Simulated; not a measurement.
# Ag2Cl8, r2SCAN: a self-consistent calculation at fixed positions

Program: an electronic-structure code (development build), plane waves with its own PAW datasets. The cell is a known structure type with other elements put in, at an estimated volume. It was generated, and needn't be a real material.

## Input

Lengths are in Å, energies in eV and positions fractional. Keys for the starting density, mixing and convergence are left out.

```yaml
crystal:
  lattice:
    - [-4.105489, 4.105489, 3.61811]
    - [4.105489, -4.105489, 3.61811]
    - [4.105489, 4.105489, -3.61811]
  atoms:
    - { symbol: Ag, position: [0.125, 0.875, 0.25] }
    - { symbol: Ag, position: [0.875, 0.125, 0.75] }
    - { symbol: Cl, position: [0.356, 0.795, 0.561] }
    - { symbol: Cl, position: [0.795, 0.734, 0.439] }
    - { symbol: Cl, position: [0.734, 0.795, 0.939] }
    - { symbol: Cl, position: [0.795, 0.356, 0.061] }
    - { symbol: Cl, position: [0.644, 0.205, 0.439] }
    - { symbol: Cl, position: [0.205, 0.644, 0.939] }
    - { symbol: Cl, position: [0.266, 0.205, 0.061] }
    - { symbol: Cl, position: [0.205, 0.266, 0.561] }
kpoints:
  mp_grid: { grid: [4, 4, 3], shift: [0.0, 0.0, 0.0] }
magnetization:
  spin_polarized: false
scf:
  occupations: { method: fermi_dirac, width: 0.0457 }
  lower_state_search: "off"
hamiltonian:
  pseudopotentials: { kind: paw }
  xc: r2scan
basis:
  ecutwfc: 500
```

## Result

- Free energy: -23875.1327 eV per cell, -2387.5133 eV per atom (its zero depends on the PAW datasets)
- Energy extrapolated to zero smearing: -23875.0656 eV per cell
- Valence electrons: 94
- k-points at the start of the run: 17
- Spin: not polarised

Electrons near each atom are the smooth valence density's integral over a sphere (radii in Å: Ag 1.40, Cl 1.28). The spheres may overlap, only waves up to 11 Å⁻¹ are summed, and the values aren't ionic charges.

| Atom | Electrons |
|---|---|
| Ag 1 | 17.76 |
| Ag 2 | 17.76 |
| Cl 3 | 6.00 |
| Cl 4 | 6.00 |
| Cl 5 | 6.00 |
| Cl 6 | 6.00 |
| Cl 7 | 6.00 |
| Cl 8 | 6.00 |
| Cl 9 | 6.00 |
| Cl 10 | 6.00 |

Long-wave Fourier components of the smooth valence density, as its integral over the cell times exp(-iG·r), in electrons:

| h k l | d, Å | Re | Im |
|---|---|---|---|
| 0 1 0 | 5.429 | 21.3 | 0.00 |
| 0 1 -1 | 5.429 | -21.3 | 0.00 |
| 1 0 0 | 5.429 | 21.3 | 0.00 |
| 1 0 -1 | 5.429 | 21.3 | 0.00 |
| 1 -1 1 | 4.106 | -34.7 | 0.00 |
| 1 -1 -1 | 4.106 | 34.7 | 0.00 |
| 0 1 1 | 3.275 | 10.2 | 0.00 |
| 0 1 -2 | 3.275 | -10.2 | 0.00 |
| 1 0 1 | 3.275 | -10.2 | 0.00 |
| 1 0 -2 | 3.275 | -10.2 | 0.00 |
| 1 -2 0 | 3.275 | -10.2 | 0.00 |
| 1 -2 1 | 3.275 | -10.2 | 0.00 |
| 2 -1 0 | 3.275 | -10.2 | 0.00 |
| 2 -1 -1 | 3.275 | 10.2 | 0.00 |

This state isn't known to be the ground state.
